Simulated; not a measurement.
# Au2Ni2S4, PBEsol: a self-consistent calculation at fixed positions

Program: an electronic-structure code (development build), plane waves with its own PAW datasets. The cell is a known structure type with other elements put in, at an estimated volume. It was generated, and needn't be a real material.

## Input

Lengths are in Å, energies in eV and positions fractional. Keys for the starting density, mixing and convergence are left out.

```yaml
crystal:
  lattice:
    - [0.0, 5.58641168, 0.0]
    - [5.58641168, 0.0, 0.0]
    - [2.79320584, 2.79320584, -4.99012577]
  atoms:
    - { symbol: Au, position: [0.0, 0.0, 0.0] }
    - { symbol: Au, position: [0.75, 0.25, 0.5] }
    - { symbol: Ni, position: [0.5, 0.5, 0.0], spin: 2, spin_axis: [-0.6637, 0.63956, 0.38788] }
    - { symbol: Ni, position: [0.25, 0.75, 0.5], spin: 2, spin_axis: [-0.76298, -0.14963, -0.62887] }
    - { symbol: S, position: [0.375, 0.405, 0.75] }
    - { symbol: S, position: [0.595, 0.125, 0.25] }
    - { symbol: S, position: [0.875, 0.845, 0.75] }
    - { symbol: S, position: [0.155, 0.625, 0.25] }
kpoints:
  mp_grid: { grid: [4, 4, 4], shift: [0.0, 0.0, 0.0] }
magnetization:
  noncollinear: true
  spin_orbit: false
scf:
  occupations: { method: gaussian, width: 0.2219 }
hamiltonian:
  pseudopotentials: { kind: paw }
  xc: pbesol
basis:
  ecutwfc: 420
```

## Result

- Free energy: -41164.2866 eV per cell, -5145.5358 eV per atom (its zero depends on the PAW datasets)
- Energy extrapolated to zero smearing: -41164.1912 eV per cell
- Valence electrons: 98
- k-points at the start of the run: 13
- Spin: spinor wavefunctions, with every site's spin moment under 0.01 μB

Electrons near each atom are the smooth valence density's integral over a sphere (radii in Å: Au 1.40, Ni 1.38, S 1.32). The spheres may overlap, only waves up to 11 Å⁻¹ are summed, and the values aren't ionic charges.

| Atom | Electrons |
|---|---|
| Au 1 | 17.90 |
| Au 2 | 17.90 |
| Ni 3 | 17.83 |
| Ni 4 | 17.83 |
| S 5 | 5.41 |
| S 6 | 5.41 |
| S 7 | 5.41 |
| S 8 | 5.41 |

Long-wave Fourier components of the smooth valence density, as its integral over the cell times exp(-iG·r), in electrons:

| h k l | d, Å | Re | Im |
|---|---|---|---|
| 0 1 0 | 4.875 | -1.55 | 1.55 |
| 0 1 1 | 4.875 | -1.55 | -1.55 |
| 1 0 0 | 4.875 | -1.55 | -1.55 |
| 1 0 1 | 4.875 | -1.55 | 1.55 |
| 1 1 0 | 3.097 | 51.4 | 10.5 |
| 1 1 2 | 3.097 | 51.4 | -10.5 |
| 1 -1 1 | 3.097 | 51.4 | 10.5 |
| 1 -1 -1 | 3.097 | 51.4 | -10.5 |
| 0 1 2 | 2.858 | -1.44 | 1.44 |
| 0 1 -1 | 2.858 | -1.44 | -1.44 |
| 1 0 2 | 2.858 | -1.44 | -1.44 |
| 1 0 -1 | 2.858 | -1.44 | 1.44 |
| 0 2 1 | 2.793 | 39.4 | 0.00 |
| 2 0 1 | 2.793 | 39.4 | 0.00 |

This state isn't known to be the ground state.
